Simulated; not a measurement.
# NH3, B3LYP: a self-consistent calculation at fixed positions

Program: an electronic-structure code (development build), plane waves with its own PAW datasets. The system is an isolated atom, molecule or cluster in a periodic box.

## Input

Lengths are in Å, energies in eV and positions fractional. Keys for the starting density, mixing and convergence are left out.

```yaml
crystal:
  lattice:
    - [9.666814, 0.0, 0.0]
    - [0.0, 10.481045, 0.0]
    - [0.0, 0.0, 10.421344]
  atoms:
    - { symbol: "N", position: [0.52356949, 0.501177169, 0.520561017] }
    - { symbol: H, position: [0.476316196, 0.425408567, 0.572154377] }
    - { symbol: H, position: [0.538759505, 0.464858283, 0.427845623] }
    - { symbol: H, position: [0.461240495, 0.574591433, 0.516190115] }
kpoints:
  mp_grid: { grid: [1, 1, 1], shift: [0, 0, 0] }
magnetization:
  spin_polarized: false
scf:
  occupations: { method: fermi_dirac }
hamiltonian:
  pseudopotentials: { kind: paw }
  xc: b3lyp
basis:
  ecutwfc: 420
```

## Result

- Free energy: -434.6487 eV per cell, -108.6622 eV per atom (its zero depends on the PAW datasets)
- Valence electrons: 8
- k-points at the start of the run: 1
- Spin: not polarised

Electrons near each atom are the smooth valence density's integral over a sphere (radii in Å: N 1.02, H 0.66). The spheres may overlap, only waves up to 11 Å⁻¹ are summed, and the values aren't ionic charges.

| Atom | Electrons |
|---|---|
| N 1 | 5.40 |
| H 2 | 0.88 |
| H 3 | 0.91 |
| H 4 | 1.04 |

Long-wave Fourier components of the smooth valence density, as its integral over the cell times exp(-iG·r), in electrons:

| h k l | d, Å | Re | Im |
|---|---|---|---|
| 0 1 0 | 10.481 | -7.53 | -0.12 |
| 0 0 1 | 10.421 | -7.50 | 0.79 |
| 1 0 0 | 9.667 | -7.50 | 0.71 |
| 0 1 1 | 7.390 | 7.09 | -0.65 |
| 0 1 -1 | 7.390 | 7.04 | 0.81 |
| 1 1 0 | 7.106 | 7.10 | -0.58 |
| 1 -1 0 | 7.106 | 7.03 | -0.83 |
| 1 0 1 | 7.087 | 7.03 | -1.41 |
| 1 0 -1 | 7.087 | 7.04 | 0.07 |
| 1 1 1 | 5.871 | -6.69 | 1.23 |
| 1 1 -1 | 5.871 | -6.65 | -0.07 |
| 1 -1 1 | 5.871 | -6.56 | 1.45 |
| 1 -1 -1 | 5.871 | -6.64 | 0.03 |
| 0 2 0 | 5.240 | 6.31 | 0.22 |

This state isn't known to be the ground state.
